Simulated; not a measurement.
# NdH3, PBE: a self-consistent calculation at fixed positions

Program: an electronic-structure code (development build), plane waves with its own PAW datasets. The cell is a known structure type with other elements put in, then strained and with its atoms displaced. It was generated, and needn't be a real material.

## Input

Lengths are in Å, energies in eV and positions fractional. Keys for the starting density, mixing and convergence are left out.

```yaml
crystal:
  lattice:
    - [3.846938, 0.015509, 0.016083]
    - [0.015509, 3.835094, -0.024841]
    - [0.016083, -0.024841, 3.885174]
  atoms:
    - { symbol: Nd, position: [0.007249, 0.997265, 0.96557] }
    - { symbol: H, position: [0.936812, 0.469872, 0.51649] }
    - { symbol: H, position: [0.467299, 0.978542, 0.486318] }
    - { symbol: H, position: [0.524031, 0.493017, 0.98257] }
kpoints:
  mp_grid: { grid: [5, 5, 5], shift: [0.5, 0.5, 0.5] }
magnetization:
  spin_polarized: false
scf:
  occupations: { method: fermi_dirac }
  lower_state_search: "off"
hamiltonian:
  pseudopotentials: { kind: paw }
  xc: pbe
basis:
  ecutwfc: 420
```

## Result

- Free energy: -7377.3000 eV per cell, -1844.3250 eV per atom (its zero depends on the PAW datasets)
- Energy extrapolated to zero smearing: -7376.9769 eV per cell
- Valence electrons: 17
- k-points at the start of the run: 63
- Spin: not polarised

Electrons near each atom are the smooth valence density's integral over a sphere (radii in Å: Nd 1.40, H 0.66). The spheres may overlap, only waves up to 11 Å⁻¹ are summed, and the values aren't ionic charges.

| Atom | Electrons |
|---|---|
| Nd 1 | 11.31 |
| H 2 | 0.58 |
| H 3 | 0.58 |
| H 4 | 0.58 |

Long-wave Fourier components of the smooth valence density, as its integral over the cell times exp(-iG·r), in electrons:

| h k l | d, Å | Re | Im |
|---|---|---|---|
| 0 0 1 | 3.885 | 7.32 | 1.95 |
| 1 0 0 | 3.847 | 7.42 | -0.12 |
| 0 1 0 | 3.835 | 7.45 | 0.04 |
| 0 1 -1 | 2.747 | 5.04 | -0.93 |
| 1 0 1 | 2.745 | 5.09 | 1.09 |
| 1 1 0 | 2.727 | 5.28 | -0.85 |
| 1 0 -1 | 2.722 | 5.02 | -1.53 |
| 0 1 1 | 2.712 | 4.96 | 1.14 |
| 1 -1 0 | 2.705 | 5.06 | -0.67 |
| 1 -1 1 | 2.236 | 5.66 | 0.68 |
| 1 1 -1 | 2.235 | 5.45 | -0.64 |
| 1 1 1 | 2.229 | 5.52 | 1.20 |
| 1 -1 -1 | 2.204 | 5.36 | -1.11 |
| 0 0 2 | 1.942 | 3.89 | 1.32 |

This state isn't known to be the ground state.
